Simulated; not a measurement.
# Gd3Au3Cd3, PBE +U: a self-consistent calculation at fixed positions

Program: an electronic-structure code (development build), plane waves with its own PAW datasets. The cell is a known structure type with other elements put in, at an estimated volume. It was generated, and needn't be a real material.

## Input

Lengths are in Å, energies in eV and positions fractional. Keys for the starting density, mixing and convergence are left out.

```yaml
crystal:
  lattice:
    - [3.839026, 6.649384, 0.0]
    - [-3.839026, 6.649384, 0.0]
    - [0.0, 0.0, 3.967433]
  atoms:
    - { symbol: Gd, position: [0.59347, 0.40653, 0.0] }
    - { symbol: Gd, position: [0.40653, 0.0, 0.0] }
    - { symbol: Gd, position: [0.0, 0.59347, 0.0] }
    - { symbol: Au, position: [0.0, 0.0, 0.0] }
    - { symbol: Au, position: [0.6667, 0.6666, 0.5] }
    - { symbol: Au, position: [0.3333, 0.3334, 0.5] }
    - { symbol: Cd, position: [0.25365, 0.74635, 0.5] }
    - { symbol: Cd, position: [0.74635, 0.0, 0.5] }
    - { symbol: Cd, position: [0.0, 0.25365, 0.5] }
kpoints:
  mp_grid: { grid: [3, 3, 5], shift: [0.0, 0.0, 0.5] }
magnetization:
  spin_polarized: false
scf:
  occupations: { method: fermi_dirac, width: 0.0367 }
hamiltonian:
  pseudopotentials: { kind: paw }
  xc: pbe
  hubbard:
    projectors: all-electron-ortho-atomic
    sites: [{ species: Cd, l: d, u_eff: 7.72 }]
basis:
  ecutwfc: 420
```

## Result

- Free energy: -92191.3162 eV per cell, -10243.4796 eV per atom (its zero depends on the PAW datasets)
- Energy extrapolated to zero smearing: -92191.2224 eV per cell
- Valence electrons: 171
- k-points at the start of the run: 12
- Spin: not polarised

Electrons near each atom are the smooth valence density's integral over a sphere (radii in Å: Gd 1.40, Au 1.40, Cd 1.40). The spheres may overlap, only waves up to 11 Å⁻¹ are summed, and the values aren't ionic charges.

| Atom | Electrons |
|---|---|
| Gd 1 | 15.86 |
| Gd 2 | 15.86 |
| Gd 3 | 15.86 |
| Au 4 | 17.98 |
| Au 5 | 17.94 |
| Au 6 | 17.94 |
| Cd 7 | 18.89 |
| Cd 8 | 18.89 |
| Cd 9 | 18.89 |

Eigenvalues of the Hubbard occupation matrices (for one spin):

- Cd 7 4d: 0.99 1.00 1.00 1.00 1.00
- Cd 8 4d: 0.99 1.00 1.00 1.00 1.00
- Cd 9 4d: 0.99 1.00 1.00 1.00 1.00

Long-wave Fourier components of the smooth valence density, as its integral over the cell times exp(-iG·r), in electrons:

| h k l | d, Å | Re | Im |
|---|---|---|---|
| 0 1 0 | 6.649 | 6.93 | 0.00 |
| 1 1 0 | 6.649 | 6.94 | 0.00 |
| 1 0 0 | 6.649 | 6.94 | 0.00 |
| 0 0 1 | 3.967 | -23.0 | 0.00 |
| 1 2 0 | 3.839 | 9.76 | 6.19 |
| 1 -1 0 | 3.839 | 9.76 | 6.19 |
| 2 1 0 | 3.839 | 9.76 | -6.19 |
| 0 1 1 | 3.407 | 4.36 | 0.00 |
| 0 1 -1 | 3.407 | 4.36 | 0.00 |
| 1 0 1 | 3.407 | 4.35 | 0.00 |
| 1 0 -1 | 3.407 | 4.35 | 0.00 |
| 1 1 1 | 3.407 | 4.35 | 0.00 |
| 1 1 -1 | 3.407 | 4.35 | 0.00 |
| 0 2 0 | 3.325 | 5.91 | 0.00 |

This state isn't known to be the ground state.
